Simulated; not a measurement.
# Sb2Nb2O8, PBE: a self-consistent calculation at fixed positions

Program: an electronic-structure code (development build), plane waves with its own PAW datasets. The cell is a known structure type with other elements put in, at an estimated volume. It was generated, and needn't be a real material.

## Input

Lengths are in Å, energies in eV and positions fractional. Keys for the starting density, mixing and convergence are left out.

```yaml
crystal:
  lattice:
    - [5.151818, 0.0, 0.0]
    - [0.0, 5.77967, 0.0]
    - [-0.095505, 0.0, 4.841907]
  atoms:
    - { symbol: Sb, position: [0.25, 0.3175, 0.5] }
    - { symbol: Sb, position: [0.75, 0.6825, 0.5] }
    - { symbol: Nb, position: [0.25, 0.8221, 0.0] }
    - { symbol: Nb, position: [0.75, 0.1779, 0.0] }
    - { symbol: O, position: [0.901, 0.382, 0.26] }
    - { symbol: O, position: [0.599, 0.382, 0.74] }
    - { symbol: O, position: [0.099, 0.618, 0.74] }
    - { symbol: O, position: [0.401, 0.618, 0.26] }
    - { symbol: O, position: [0.438, 0.102, 0.217] }
    - { symbol: O, position: [0.062, 0.102, 0.783] }
    - { symbol: O, position: [0.562, 0.898, 0.783] }
    - { symbol: O, position: [0.938, 0.898, 0.217] }
kpoints:
  mp_grid: { grid: [4, 3, 4], shift: [0.5, 0.5, 0.0] }
magnetization:
  spin_polarized: false
scf:
  occupations: { method: fermi_dirac }
  lower_state_search: "off"
hamiltonian:
  pseudopotentials: { kind: paw }
  xc: pbe
basis:
  ecutwfc: 420
```

## Result

- Free energy: -26616.1197 eV per cell, -2218.0100 eV per atom (its zero depends on the PAW datasets)
- Energy extrapolated to zero smearing: -26616.1127 eV per cell
- Valence electrons: 104
- k-points at the start of the run: 16
- Spin: not polarised

Electrons near each atom are the smooth valence density's integral over a sphere (radii in Å: Sb 1.40, Nb 1.40, O 0.95). The spheres may overlap, only waves up to 11 Å⁻¹ are summed, and the values aren't ionic charges.

| Atom | Electrons |
|---|---|
| Sb 1 | 13.24 |
| Sb 2 | 13.24 |
| Nb 3 | 12.15 |
| Nb 4 | 12.15 |
| O 5 | 5.79 |
| O 6 | 5.79 |
| O 7 | 5.79 |
| O 8 | 5.79 |
| O 9 | 5.78 |
| O 10 | 5.78 |
| O 11 | 5.78 |
| O 12 | 5.78 |

Long-wave Fourier components of the smooth valence density, as its integral over the cell times exp(-iG·r), in electrons:

| h k l | d, Å | Re | Im |
|---|---|---|---|
| 0 1 0 | 5.780 | 0.35 | 0.00 |
| 0 0 1 | 4.842 | -0.99 | 0.00 |
| 1 1 0 | 3.845 | -0.64 | 0.00 |
| 1 -1 0 | 3.845 | 0.64 | 0.00 |
| 0 1 1 | 3.712 | 19.6 | 0.00 |
| 0 1 -1 | 3.712 | 19.6 | 0.00 |
| 1 1 -1 | 3.033 | 27.0 | 0.00 |
| 1 -1 -1 | 3.033 | -27.0 | 0.00 |
| 1 1 1 | 2.990 | 26.5 | 0.00 |
| 1 -1 1 | 2.990 | -26.5 | 0.00 |
| 0 2 0 | 2.890 | -12.7 | 0.00 |
| 2 0 0 | 2.575 | -9.99 | 0.00 |
| 1 2 0 | 2.520 | 5.00 | 0.00 |
| 1 -2 0 | 2.520 | -5.00 | 0.00 |

This state isn't known to be the ground state.
